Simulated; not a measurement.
# ReO6GdSr2, PBE +U: a self-consistent calculation at fixed positions

Program: an electronic-structure code (development build), plane waves with its own PAW datasets. The cell is a known structure type with other elements put in, at an estimated volume. It was generated, and needn't be a real material.

## Input

Lengths are in Å, energies in eV and positions fractional. Keys for the starting density, mixing and convergence are left out.

```yaml
crystal:
  lattice:
    - [0.0, 4.094861, 4.094861]
    - [4.094861, 0.0, 4.094861]
    - [4.094861, 4.094861, 0.0]
  atoms:
    - { symbol: Re, position: [0.0, 0.0, 0.0], spin: 2.0 }
    - { symbol: O, position: [0.75, 0.25, 0.25] }
    - { symbol: O, position: [0.25, 0.75, 0.25] }
    - { symbol: O, position: [0.25, 0.75, 0.75] }
    - { symbol: O, position: [0.75, 0.25, 0.75] }
    - { symbol: O, position: [0.25, 0.25, 0.75] }
    - { symbol: O, position: [0.75, 0.75, 0.25] }
    - { symbol: Gd, position: [0.5, 0.5, 0.5], spin: -7.0 }
    - { symbol: Sr, position: [0.25, 0.25, 0.25] }
    - { symbol: Sr, position: [0.75, 0.75, 0.75] }
kpoints:
  mp_grid: { grid: [4, 4, 4], shift: [0.0, 0.0, 0.0] }
magnetization:
  spin_polarized: true
scf:
  occupations: { method: fermi_dirac }
hamiltonian:
  pseudopotentials: { kind: paw }
  xc: pbe
  hubbard:
    projectors: all-electron-ortho-atomic
    sites:
      - { species: Gd, l: f, u_eff: 2.59 }
      - { species: Re, l: d, u_eff: 2.39 }
    double_counting: amf
basis:
  ecutwfc: 420
```

## Result

- Free energy: -30702.0530 eV per cell, -3070.2053 eV per atom (its zero depends on the PAW datasets)
- Energy extrapolated to zero smearing: -30702.0244 eV per cell
- Valence electrons: 89
- k-points at the start of the run: 36 (the crystal's symmetry wasn't imposed)
- Spin: collinear
- Total spin moment of the cell: about -5.2 μB

Electrons near each atom are the smooth valence density's integral over a sphere (radii in Å: Re 1.40, O 0.95, Gd 1.40, Sr 1.40). The spheres may overlap, only waves up to 11 Å⁻¹ are summed, and the values aren't ionic charges. The spin moments are the program's own, from other spheres that don't overlap.

| Atom | Electrons | Spin moment, μB |
|---|---|---|
| Re 1 | 13.84 | 0.73 |
| O 2 | 5.74 | 0.05 |
| O 3 | 5.74 | 0.05 |
| O 4 | 5.74 | 0.05 |
| O 5 | 5.74 | 0.05 |
| O 6 | 5.74 | 0.05 |
| O 7 | 5.74 | 0.05 |
| Gd 8 | 16.85 | -6.50 |
| Sr 9 | 7.98 | 0.00 |
| Sr 10 | 7.98 | 0.00 |

Long-wave Fourier components of the smooth valence density, as its integral over the cell times exp(-iG·r), in electrons:

| h k l | d, Å | Re | Im |
|---|---|---|---|
| 0 0 1 | 4.728 | -2.75 | 0.00 |
| 0 1 0 | 4.728 | -2.77 | 0.00 |
| 1 0 0 | 4.728 | -2.77 | 0.00 |
| 1 1 1 | 4.728 | -2.77 | 0.00 |
| 0 1 1 | 4.095 | 21.5 | 0.00 |
| 1 0 1 | 4.095 | 21.5 | 0.00 |
| 1 1 0 | 4.095 | 21.5 | 0.00 |
| 0 1 -1 | 2.896 | 18.0 | 0.00 |
| 1 0 -1 | 2.896 | 18.0 | 0.00 |
| 1 1 2 | 2.896 | 18.0 | 0.00 |
| 1 2 1 | 2.896 | 17.9 | 0.00 |
| 1 -1 0 | 2.896 | 17.9 | 0.00 |
| 2 1 1 | 2.896 | 17.9 | 0.00 |
| 0 1 2 | 2.469 | -2.24 | 0.00 |

This state isn't known to be the ground state.
